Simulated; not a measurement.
# Sb3In3RhAl2Li, r2SCAN: a self-consistent calculation at fixed positions

Program: an electronic-structure code (development build), plane waves with its own PAW datasets. The cell is a stack of two films. It was generated, and needn't be a real material.

## Input

Lengths are in Å, energies in eV and positions fractional. Keys for the starting density, mixing and convergence are left out.

```yaml
crystal:
  lattice:
    - [4.403504, -1.8e-05, 0.024172]
    - [2.201736, 3.901649, 0.092434]
    - [0.087129, 0.33442, 16.157536]
  atoms:
    - { symbol: Sb, position: [0.594358, 0.380128, 0.162141] }
    - { symbol: Sb, position: [0.008604, 0.72017, 0.409267] }
    - { symbol: Sb, position: [0.31099, 0.014621, 0.677787] }
    - { symbol: In, position: [0.261546, 0.117971, 0.099625] }
    - { symbol: In, position: [0.621655, 0.401188, 0.348223] }
    - { symbol: In, position: [0.89322, 0.780202, 0.61592] }
    - { symbol: Rh, position: [0.927067, 0.67173, 0.813186] }
    - { symbol: Al, position: [0.90497, 0.664449, 0.957475] }
    - { symbol: Al, position: [0.253402, 0.982728, 0.864308] }
    - { symbol: Li, position: [0.541186, 0.342195, 0.91124] }
kpoints:
  mp_grid: { grid: [5, 5, 2], shift: [0.5, 0.0, 0.5] }
magnetization:
  spin_polarized: false
scf:
  occupations: { method: gaussian, width: 0.2314 }
  lower_state_search: "off"
hamiltonian:
  pseudopotentials: { kind: paw }
  xc: r2scan
basis:
  ecutwfc: 500
```

## Result

- Free energy: -44033.0136 eV per cell, -4403.3014 eV per atom (its zero depends on the PAW datasets)
- Energy extrapolated to zero smearing: -44032.9672 eV per cell
- Valence electrons: 110
- k-points at the start of the run: 25
- Spin: not polarised

Electrons near each atom are the smooth valence density's integral over a sphere (radii in Å: Sb 1.40, In 1.40, Rh 1.40, Al 1.40, Li 1.40). The spheres may overlap, only waves up to 11 Å⁻¹ are summed, and the values aren't ionic charges.

| Atom | Electrons |
|---|---|
| Sb 1 | 13.22 |
| Sb 2 | 13.18 |
| Sb 3 | 13.24 |
| In 4 | 11.52 |
| In 5 | 11.52 |
| In 6 | 11.54 |
| Rh 7 | 16.21 |
| Al 8 | 2.07 |
| Al 9 | 1.98 |
| Li 10 | 2.85 |

Long-wave Fourier components of the smooth valence density, as its integral over the cell times exp(-iG·r), in electrons:

| h k l | d, Å | Re | Im |
|---|---|---|---|
| 0 0 1 | 16.146 | -4.08 | 3.26 |
| 0 0 2 | 8.073 | -16.0 | -5.03 |
| 0 0 3 | 5.382 | 0.44 | -21.1 |
| 0 0 4 | 4.037 | -42.4 | 3.48 |
| 0 1 0 | 3.899 | -4.88 | 10.3 |
| 1 0 0 | 3.835 | 7.96 | 4.03 |
| 1 1 0 | 3.834 | -7.28 | 11.5 |
| 0 1 1 | 3.826 | -24.9 | -2.04 |
| 1 1 1 | 3.755 | -3.50 | -37.4 |
| 0 1 -1 | 3.755 | 21.1 | -31.3 |
| 1 0 -1 | 3.740 | -14.9 | -22.6 |
| 1 0 1 | 3.722 | -5.41 | 13.3 |
| 1 1 -1 | 3.705 | -0.69 | 17.0 |
| 0 1 2 | 3.569 | -11.2 | -20.8 |

This state isn't known to be the ground state.
